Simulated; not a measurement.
# Ag2Cd4Au2, r2SCAN: a self-consistent calculation at fixed positions

Program: an electronic-structure code (development build), plane waves with its own PAW datasets. The cell is strained, with displaced atoms. It was generated, and needn't be a real material.

## Input

Lengths are in Å, energies in eV and positions fractional. Keys for the starting density, mixing and convergence are left out.

```yaml
crystal:
  lattice:
    - [-3.17316, 6.325784, 3.343303]
    - [3.351022, 0.087482, 3.346201]
    - [3.432355, 3.289416, 0.006149]
  atoms:
    - { symbol: Ag, position: [0.977837, 0.996784, 0.020327] }
    - { symbol: Ag, position: [0.527044, 0.483143, 0.011888] }
    - { symbol: Cd, position: [0.125013, 0.372333, 0.22981] }
    - { symbol: Cd, position: [0.619423, 0.888974, 0.285026] }
    - { symbol: Cd, position: [0.391279, 0.106102, 0.727895] }
    - { symbol: Cd, position: [0.864358, 0.601125, 0.767941] }
    - { symbol: Au, position: [0.253456, 0.799993, 0.41789] }
    - { symbol: Au, position: [0.724913, 0.232188, 0.517691] }
kpoints:
  mp_grid: { grid: [3, 5, 5], shift: [0.0, 0.0, 0.5] }
magnetization:
  spin_polarized: false
scf:
  occupations: { method: fermi_dirac }
  lower_state_search: "off"
hamiltonian:
  pseudopotentials: { kind: paw }
  xc: r2scan
basis:
  ecutwfc: 500
```

## Result

- Free energy: -74607.6767 eV per cell, -9325.9596 eV per atom (its zero depends on the PAW datasets)
- Energy extrapolated to zero smearing: -74607.6434 eV per cell
- Valence electrons: 156
- k-points at the start of the run: 38
- Spin: not polarised

Electrons near each atom are the smooth valence density's integral over a sphere (radii in Å: Ag 1.40, Cd 1.40, Au 1.40). The spheres may overlap, only waves up to 11 Å⁻¹ are summed, and the values aren't ionic charges.

| Atom | Electrons |
|---|---|
| Ag 1 | 18.14 |
| Ag 2 | 18.26 |
| Cd 3 | 18.80 |
| Cd 4 | 18.99 |
| Cd 5 | 18.94 |
| Cd 6 | 18.90 |
| Au 7 | 17.95 |
| Au 8 | 18.03 |

Long-wave Fourier components of the smooth valence density, as its integral over the cell times exp(-iG·r), in electrons:

| h k l | d, Å | Re | Im |
|---|---|---|---|
| 1 0 0 | 7.474 | -5.66 | 7.00 |
| 0 1 1 | 4.079 | -5.40 | -4.32 |
| 0 1 0 | 3.996 | 6.96 | -3.48 |
| 1 0 1 | 3.943 | -1.40 | -0.54 |
| 1 1 1 | 3.877 | 7.43 | -6.79 |
| 0 0 1 | 3.867 | 1.14 | -8.12 |
| 1 -1 0 | 3.739 | -5.01 | -6.54 |
| 2 0 0 | 3.737 | 2.72 | -4.96 |
| 1 -1 -1 | 3.344 | -4.01 | 1.64 |
| 1 1 0 | 3.342 | -5.78 | -2.35 |
| 2 0 1 | 3.201 | -7.48 | 5.79 |
| 1 0 -1 | 3.083 | 17.1 | 3.87 |
| 2 1 1 | 3.032 | -0.20 | 11.6 |
| 2 -1 0 | 2.933 | 5.13 | 9.22 |

This state isn't known to be the ground state.
